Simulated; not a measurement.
# Li4S2, PBE: a self-consistent calculation at fixed positions

Program: an electronic-structure code (development build), plane waves with its own PAW datasets. The cell is strained, with displaced atoms. It was generated, and needn't be a real material.

## Input

Lengths are in Å, energies in eV and positions fractional. Keys for the starting density, mixing and convergence are left out.

```yaml
crystal:
  lattice:
    - [-5.735694, 2.851338, 2.865912]
    - [2.867073, -0.000991, 2.865356]
    - [2.873088, 2.868828, -0.007007]
  atoms:
    - { symbol: Li, position: [0.116168, 0.384234, 0.464026] }
    - { symbol: Li, position: [0.546862, 0.87504, 0.897453] }
    - { symbol: Li, position: [0.380638, 0.063065, 0.199099] }
    - { symbol: Li, position: [0.886582, 0.609102, 0.629631] }
    - { symbol: S, position: [0.97836, 0.930472, 0.036956] }
    - { symbol: S, position: [0.526212, 0.590897, 0.452283] }
kpoints:
  mp_grid: { grid: [3, 5, 5], shift: [0.5, 0.0, 0.5] }
magnetization:
  spin_polarized: false
scf:
  occupations: { method: fermi_dirac, width: 0.0947 }
  lower_state_search: "off"
hamiltonian:
  pseudopotentials: { kind: paw }
  xc: pbe
basis:
  ecutwfc: 420
```

## Result

- Free energy: -2629.5462 eV per cell, -438.2577 eV per atom (its zero depends on the PAW datasets)
- Energy extrapolated to zero smearing: -2629.5462 eV per cell
- Valence electrons: 24
- k-points at the start of the run: 38
- Spin: not polarised

Electrons near each atom are the smooth valence density's integral over a sphere (radii in Å: Li 1.40, S 1.32). The spheres may overlap, only waves up to 11 Å⁻¹ are summed, and the values aren't ionic charges.

| Atom | Electrons |
|---|---|
| Li 1 | 2.86 |
| Li 2 | 3.25 |
| Li 3 | 3.06 |
| Li 4 | 3.02 |
| S 5 | 5.39 |
| S 6 | 5.49 |

Long-wave Fourier components of the smooth valence density, as its integral over the cell times exp(-iG·r), in electrons:

| h k l | d, Å | Re | Im |
|---|---|---|---|
| 1 0 0 | 6.610 | -0.42 | 0.55 |
| 0 0 1 | 3.462 | -1.02 | -1.57 |
| 1 -1 -1 | 3.460 | 0.33 | -0.39 |
| 0 1 0 | 3.459 | 0.42 | 3.90 |
| 1 0 -1 | 3.319 | 4.30 | -0.91 |
| 1 -1 0 | 3.310 | 3.65 | 0.30 |
| 0 1 1 | 3.308 | 7.58 | -0.58 |
| 2 0 0 | 3.305 | 8.37 | 0.66 |
| 2 -1 -1 | 2.869 | -0.74 | -2.44 |
| 1 1 0 | 2.867 | -2.98 | -1.89 |
| 1 0 1 | 2.865 | -1.78 | 1.44 |
| 2 0 -1 | 2.636 | 0.34 | 1.55 |
| 2 -1 0 | 2.628 | 1.71 | -1.09 |
| 1 1 1 | 2.626 | 1.14 | 0.41 |

This state isn't known to be the ground state.
